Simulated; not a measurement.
# PbCsBr3, r2SCAN: a self-consistent calculation at fixed positions

Program: an electronic-structure code (development build), plane waves with its own PAW datasets. The cell is strained, with displaced atoms. It was generated, and needn't be a real material.

## Input

Lengths are in Å, energies in eV and positions fractional. Keys for the starting density, mixing and convergence are left out.

```yaml
crystal:
  lattice:
    - [5.949594, 0.074795, 0.11996]
    - [0.074795, 5.667557, -0.01323]
    - [0.11996, -0.01323, 5.632813]
  atoms:
    - { symbol: Pb, position: [0.505261, 0.48405, 0.499185] }
    - { symbol: Cs, position: [0.020772, 0.995249, 0.993726] }
    - { symbol: Br, position: [0.996211, 0.542068, 0.506657] }
    - { symbol: Br, position: [0.505921, 0.967947, 0.508732] }
    - { symbol: Br, position: [0.458379, 0.555453, 0.052905] }
kpoints:
  mp_grid: { grid: [3, 3, 3], shift: [0.5, 0.0, 0.5] }
magnetization:
  spin_polarized: false
scf:
  occupations: { method: fermi_dirac }
  lower_state_search: "off"
hamiltonian:
  pseudopotentials: { kind: paw }
  xc: r2scan
basis:
  ecutwfc: 500
```

## Result

- Free energy: -25992.2157 eV per cell, -5198.4431 eV per atom (its zero depends on the PAW datasets)
- Energy extrapolated to zero smearing: -25992.2157 eV per cell
- Valence electrons: 44
- k-points at the start of the run: 14
- Spin: not polarised

Electrons near each atom are the smooth valence density's integral over a sphere (radii in Å: Pb 1.40, Cs 1.40, Br 1.40). The spheres may overlap, only waves up to 11 Å⁻¹ are summed, and the values aren't ionic charges.

| Atom | Electrons |
|---|---|
| Pb 1 | 11.96 |
| Cs 2 | 6.67 |
| Br 3 | 6.11 |
| Br 4 | 6.14 |
| Br 5 | 6.19 |

Long-wave Fourier components of the smooth valence density, as its integral over the cell times exp(-iG·r), in electrons:

| h k l | d, Å | Re | Im |
|---|---|---|---|
| 1 0 0 | 5.944 | -10.5 | -1.60 |
| 0 1 0 | 5.666 | -10.1 | 3.54 |
| 0 0 1 | 5.629 | -10.8 | -1.05 |
| 1 0 1 | 4.175 | 9.93 | -0.76 |
| 1 1 0 | 4.155 | 10.1 | 0.14 |
| 1 -1 0 | 4.049 | 9.16 | 0.24 |
| 1 0 -1 | 4.005 | 10.4 | -3.76 |
| 0 1 -1 | 4.004 | 9.68 | -1.09 |
| 0 1 1 | 3.982 | 10.4 | 2.09 |
| 1 1 1 | 3.384 | 5.52 | -2.86 |
| 1 -1 1 | 3.338 | 5.48 | 1.44 |
| 1 1 -1 | 3.304 | 5.35 | -0.13 |
| 1 -1 -1 | 3.238 | 3.70 | 3.56 |
| 2 0 0 | 2.972 | 18.4 | 0.10 |

This state isn't known to be the ground state.
